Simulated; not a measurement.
# V2Rh4Sn2, PBE: a self-consistent calculation at fixed positions

Program: an electronic-structure code (development build), plane waves with its own PAW datasets. The cell is strained, with displaced atoms. It was generated, and needn't be a real material.

## Input

Lengths are in Å, energies in eV and positions fractional. Keys for the starting density, mixing and convergence are left out.

```yaml
crystal:
  lattice:
    - [-3.11599, 0.007351, 3.126511]
    - [3.1258, 0.002825, 3.136322]
    - [-0.004526, 6.256305, 0.010177]
  atoms:
    - { symbol: V, position: [0.964075, 0.963729, 0.52744] }
    - { symbol: V, position: [0.548537, 0.512109, 0.009961] }
    - { symbol: Rh, position: [0.006807, 0.504464, 0.265485] }
    - { symbol: Rh, position: [0.501248, 0.988764, 0.747402] }
    - { symbol: Rh, position: [0.979397, 0.494931, 0.72344] }
    - { symbol: Rh, position: [0.501122, 0.980319, 0.296207] }
    - { symbol: Sn, position: [0.028505, 0.013636, 0.022414] }
    - { symbol: Sn, position: [0.50585, 0.509335, 0.505768] }
kpoints:
  mp_grid: { grid: [4, 4, 3], shift: [0.5, 0.5, 0.5] }
magnetization:
  spin_polarized: false
scf:
  occupations: { method: fermi_dirac, width: 0.0117 }
  lower_state_search: "off"
hamiltonian:
  pseudopotentials: { kind: paw }
  xc: pbe
basis:
  ecutwfc: 420
```

## Result

- Free energy: -43486.0414 eV per cell, -5435.7552 eV per atom (its zero depends on the PAW datasets)
- Energy extrapolated to zero smearing: -43486.0381 eV per cell
- Valence electrons: 122
- k-points at the start of the run: 24
- Spin: not polarised

Electrons near each atom are the smooth valence density's integral over a sphere (radii in Å: V 1.40, Rh 1.40, Sn 1.40). The spheres may overlap, only waves up to 11 Å⁻¹ are summed, and the values aren't ionic charges.

| Atom | Electrons |
|---|---|
| V 1 | 12.46 |
| V 2 | 12.07 |
| Rh 3 | 16.47 |
| Rh 4 | 16.47 |
| Rh 5 | 16.52 |
| Rh 6 | 16.52 |
| Sn 7 | 12.45 |
| Sn 8 | 12.79 |

Long-wave Fourier components of the smooth valence density, as its integral over the cell times exp(-iG·r), in electrons:

| h k l | d, Å | Re | Im |
|---|---|---|---|
| 0 0 1 | 6.256 | -8.57 | 0.48 |
| 0 1 0 | 4.428 | -0.37 | 5.46 |
| 1 0 0 | 4.414 | -0.06 | 5.33 |
| 0 1 1 | 3.616 | 0.72 | -1.96 |
| 1 0 1 | 3.612 | -1.42 | -1.72 |
| 0 1 -1 | 3.612 | -1.01 | -4.34 |
| 1 0 -1 | 3.601 | 3.66 | -1.28 |
| 1 1 0 | 3.131 | -12.0 | -5.48 |
| 0 0 2 | 3.128 | -8.69 | -2.72 |
| 1 -1 0 | 3.121 | -10.5 | -1.18 |
| 1 1 1 | 2.804 | 6.50 | -7.34 |
| 1 1 -1 | 2.797 | 4.90 | -6.80 |
| 1 -1 1 | 2.794 | 6.85 | -3.12 |
| 1 -1 -1 | 2.791 | 4.05 | -2.65 |

This state isn't known to be the ground state.
